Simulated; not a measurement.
# Ru3, a composed functional: a self-consistent calculation at fixed positions

Program: an electronic-structure code (development build), plane waves with its own PAW datasets. The cell is a crystal's, with a point defect. It was generated, and needn't be a real material.

## Input

Lengths are in Å, energies in eV and positions fractional. Keys for the starting density, mixing and convergence are left out.

```yaml
crystal:
  lattice:
    - [4.15349, 2.173371, -0.010954]
    - [-1.481338, 2.341104, 0.013363]
    - [2.798216, -0.070586, 4.09378]
  atoms:
    - { symbol: Ru, position: [0.571928, 0.241498, 0.23815] }
    - { symbol: Ru, position: [0.497906, 0.879901, 0.743071] }
    - { symbol: Ru, position: [0.988041, 0.42478, 0.745128] }
kpoints:
  mp_grid: { grid: [5, 7, 5], shift: [0.5, 0.5, 0.5] }
magnetization:
  spin_polarized: false
scf:
  occupations: { method: gaussian, width: 0.0692 }
  lower_state_search: "off"
hamiltonian:
  pseudopotentials: { kind: paw }
  xc: { exchange: { b88: 0.31, rpw86: 0.69 }, correlation: vwn5 }
basis:
  ecutwfc: 420
```

## Result

- Free energy: -17886.0183 eV per cell, -5962.0061 eV per atom (its zero depends on the PAW datasets)
- Energy extrapolated to zero smearing: -17886.0113 eV per cell
- Valence electrons: 48
- k-points at the start of the run: 88
- Spin: not polarised

Electrons near each atom are the smooth valence density's integral over a sphere (radii in Å: Ru 1.40). The spheres may overlap, only waves up to 11 Å⁻¹ are summed, and the values aren't ionic charges.

| Atom | Electrons |
|---|---|
| Ru 1 | 15.30 |
| Ru 2 | 15.25 |
| Ru 3 | 15.25 |

Long-wave Fourier components of the smooth valence density, as its integral over the cell times exp(-iG·r), in electrons:

| h k l | d, Å | Re | Im |
|---|---|---|---|
| 0 0 1 | 4.106 | 0.01 | 12.0 |
| 1 0 0 | 4.068 | -10.7 | 5.98 |
| 1 0 1 | 4.053 | 3.81 | 11.0 |
| 0 1 0 | 2.625 | -0.94 | -6.44 |
| 0 1 -1 | 2.609 | 10.2 | 1.04 |
| 1 -1 1 | 2.467 | -15.0 | -10.1 |
| 1 0 -1 | 2.366 | -3.09 | -6.41 |
| 1 0 2 | 2.357 | 7.07 | -2.40 |
| 2 0 1 | 2.336 | -7.21 | 9.54 |
| 1 1 0 | 2.296 | -8.47 | -2.08 |
| 1 -1 0 | 2.125 | -13.7 | 1.17 |
| 1 -1 2 | 2.105 | 13.1 | -0.01 |
| 0 0 2 | 2.053 | -18.1 | -1.81 |
| 2 0 0 | 2.034 | 15.5 | -3.63 |

This state isn't known to be the ground state.
